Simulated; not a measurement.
# SbNi2Li3O6Si2PrIn2, PBE: a self-consistent calculation at fixed positions

Program: an electronic-structure code (development build), plane waves with its own PAW datasets. The cell is a stack of two films. It was generated, and needn't be a real material.

## Input

Lengths are in Å, energies in eV and positions fractional. Keys for the starting density, mixing and convergence are left out.

```yaml
crystal:
  lattice:
    - [5.844166, -0.082746, -0.066891]
    - [1.59857, -4.690689, -0.022967]
    - [-0.098593, 0.010468, 8.725521]
  atoms:
    - { symbol: Sb, position: [0.43888, 0.275866, 0.052413] }
    - { symbol: Ni, position: [0.713145, 0.211135, 0.327013] }
    - { symbol: Ni, position: [0.601198, 0.72899, 0.200931] }
    - { symbol: Li, position: [0.146512, 0.729236, 0.177833] }
    - { symbol: Li, position: [0.180981, 0.263259, 0.327868] }
    - { symbol: Li, position: [0.948808, 0.279615, 0.040693] }
    - { symbol: O, position: [0.915485, 0.464534, 0.259524] }
    - { symbol: O, position: [0.433301, 0.450929, 0.239577] }
    - { symbol: O, position: [0.061094, 0.954823, 0.443999] }
    - { symbol: O, position: [0.643961, 0.875761, 0.445642] }
    - { symbol: O, position: [0.262793, 0.980102, 0.096843] }
    - { symbol: O, position: [0.742307, 0.04909, 0.120053] }
    - { symbol: Si, position: [0.182357, 0.346074, 0.625984] }
    - { symbol: Si, position: [0.734621, 0.540066, 0.750846] }
    - { symbol: Pr, position: [0.131786, 0.791614, 0.871215] }
    - { symbol: In, position: [0.536138, 0.131762, 0.79158] }
    - { symbol: In, position: [0.378224, 0.729489, 0.567176] }
kpoints:
  mp_grid: { grid: [3, 4, 2], shift: [0.5, 0.5, 0.0] }
magnetization:
  spin_polarized: false
scf:
  occupations: { method: fermi_dirac }
  lower_state_search: "off"
hamiltonian:
  pseudopotentials: { kind: paw }
  xc: pbe
basis:
  ecutwfc: 420
```

## Result

- Free energy: -41575.3274 eV per cell, -2445.6075 eV per atom (its zero depends on the PAW datasets)
- Energy extrapolated to zero smearing: -41574.9548 eV per cell
- Valence electrons: 143
- k-points at the start of the run: 12
- Spin: not polarised

Electrons near each atom are the smooth valence density's integral over a sphere (radii in Å: Sb 1.40, Ni 1.38, Li 1.40, O 0.95, Si 1.40, Pr 1.40, In 1.40). The spheres may overlap, only waves up to 11 Å⁻¹ are summed, and the values aren't ionic charges.

| Atom | Electrons |
|---|---|
| Sb 1 | 14.22 |
| Ni 2 | 17.95 |
| Ni 3 | 17.79 |
| Li 4 | 4.01 |
| Li 5 | 4.01 |
| Li 6 | 3.31 |
| O 7 | 5.63 |
| O 8 | 5.89 |
| O 9 | 5.50 |
| O 10 | 5.45 |
| O 11 | 5.72 |
| O 12 | 5.79 |
| Si 13 | 3.22 |
| Si 14 | 3.19 |
| Pr 15 | 10.56 |
| In 16 | 11.89 |
| In 17 | 11.71 |

Long-wave Fourier components of the smooth valence density, as its integral over the cell times exp(-iG·r), in electrons:

| h k l | d, Å | Re | Im |
|---|---|---|---|
| 0 0 1 | 8.724 | 8.52 | -34.0 |
| 1 0 0 | 5.504 | -33.3 | 8.46 |
| 1 0 -1 | 4.699 | -29.5 | -14.8 |
| 0 1 0 | 4.668 | 12.0 | -2.06 |
| 1 0 1 | 4.612 | 18.7 | 1.76 |
| 0 0 2 | 4.362 | -18.0 | -3.59 |
| 1 1 0 | 4.354 | 12.8 | 7.36 |
| 0 1 -1 | 4.119 | 6.28 | -12.9 |
| 0 1 1 | 4.112 | -6.35 | -3.29 |
| 1 1 -1 | 3.924 | 0.28 | 13.8 |
| 1 1 1 | 3.867 | -17.8 | 7.48 |
| 1 0 -2 | 3.454 | 20.2 | -37.5 |
| 1 0 2 | 3.385 | -2.73 | -6.76 |
| 0 1 -2 | 3.190 | -2.96 | -3.80 |

This state isn't known to be the ground state.
